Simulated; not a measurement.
# Ca4H4Cl4, PBE: a self-consistent calculation at fixed positions

Program: an electronic-structure code (development build), plane waves with its own PAW datasets. The cell is a slab in vacuum. It was generated, and needn't be a real material.

## Input

Lengths are in Å, energies in eV and positions fractional. Keys for the starting density, mixing and convergence are left out.

```yaml
crystal:
  lattice:
    - [3.82047, 0.0, 0.0]
    - [0.000639, 3.817954, 0.0]
    - [0.0, 0.0, 24.692412]
  atoms:
    - { symbol: Ca, position: [0.046348, 0.520102, 0.173043] }
    - { symbol: Ca, position: [0.030179, 0.483933, 0.452865] }
    - { symbol: Ca, position: [0.504543, 0.011802, 0.098616] }
    - { symbol: Ca, position: [0.485649, 0.979948, 0.371215] }
    - { symbol: H, position: [0.012441, 0.997432, 0.136567] }
    - { symbol: H, position: [0.010662, 0.010596, 0.416497] }
    - { symbol: H, position: [0.489032, 0.509499, 0.136] }
    - { symbol: H, position: [0.521285, 0.480893, 0.413496] }
    - { symbol: Cl, position: [0.016148, 0.505544, 0.049822] }
    - { symbol: Cl, position: [0.991725, 0.518601, 0.332661] }
    - { symbol: Cl, position: [0.532728, 0.967096, 0.223208] }
    - { symbol: Cl, position: [0.484652, 0.979138, 0.491918] }
kpoints:
  mp_grid: { grid: [5, 5, 1], shift: [0.5, 0.5, 0.0] }
magnetization:
  spin_polarized: false
scf:
  occupations: { method: fermi_dirac }
  lower_state_search: "off"
hamiltonian:
  pseudopotentials: { kind: paw }
  xc: pbe
basis:
  ecutwfc: 420
```

## Result

- Free energy: -11665.1443 eV per cell, -972.0954 eV per atom (its zero depends on the PAW datasets)
- Energy extrapolated to zero smearing: -11665.1443 eV per cell
- Valence electrons: 72
- k-points at the start of the run: 13
- Spin: not polarised

Electrons near each atom are the smooth valence density's integral over a sphere (radii in Å: Ca 1.40, H 0.66, Cl 1.28). The spheres may overlap, only waves up to 11 Å⁻¹ are summed, and the values aren't ionic charges.

| Atom | Electrons |
|---|---|
| Ca 1 | 8.60 |
| Ca 2 | 8.60 |
| Ca 3 | 8.56 |
| Ca 4 | 8.55 |
| H 5 | 0.74 |
| H 6 | 0.73 |
| H 7 | 0.75 |
| H 8 | 0.73 |
| Cl 9 | 6.23 |
| Cl 10 | 6.27 |
| Cl 11 | 6.23 |
| Cl 12 | 6.27 |

Long-wave Fourier components of the smooth valence density, as the integral over the cell of the density times exp(-iG·r), in electrons:

| h k l | d, Å | Re | Im |
|---|---|---|---|
| 0 0 1 | 24.692 | -6.67 | -42.3 |
| 0 0 2 | 12.346 | 8.21 | -1.88 |
| 0 0 3 | 8.231 | -11.2 | -23.9 |
| 0 0 4 | 6.173 | -8.24 | 5.95 |
| 0 0 5 | 4.939 | -1.55 | -1.09 |
| 0 0 6 | 4.115 | 4.74 | -3.42 |
| 1 0 0 | 3.821 | -0.27 | -3.44 |
| 0 1 0 | 3.818 | -0.09 | 2.72 |
| 1 0 1 | 3.776 | 0.36 | 1.15 |
| 1 0 -1 | 3.776 | 3.34 | 0.43 |
| 0 1 1 | 3.773 | 0.41 | -0.42 |
| 0 1 -1 | 3.773 | -4.25 | -0.22 |
| 1 0 2 | 3.650 | 0.62 | -1.25 |
| 1 0 -2 | 3.650 | 1.41 | -2.01 |

This state isn't known to be the ground state.
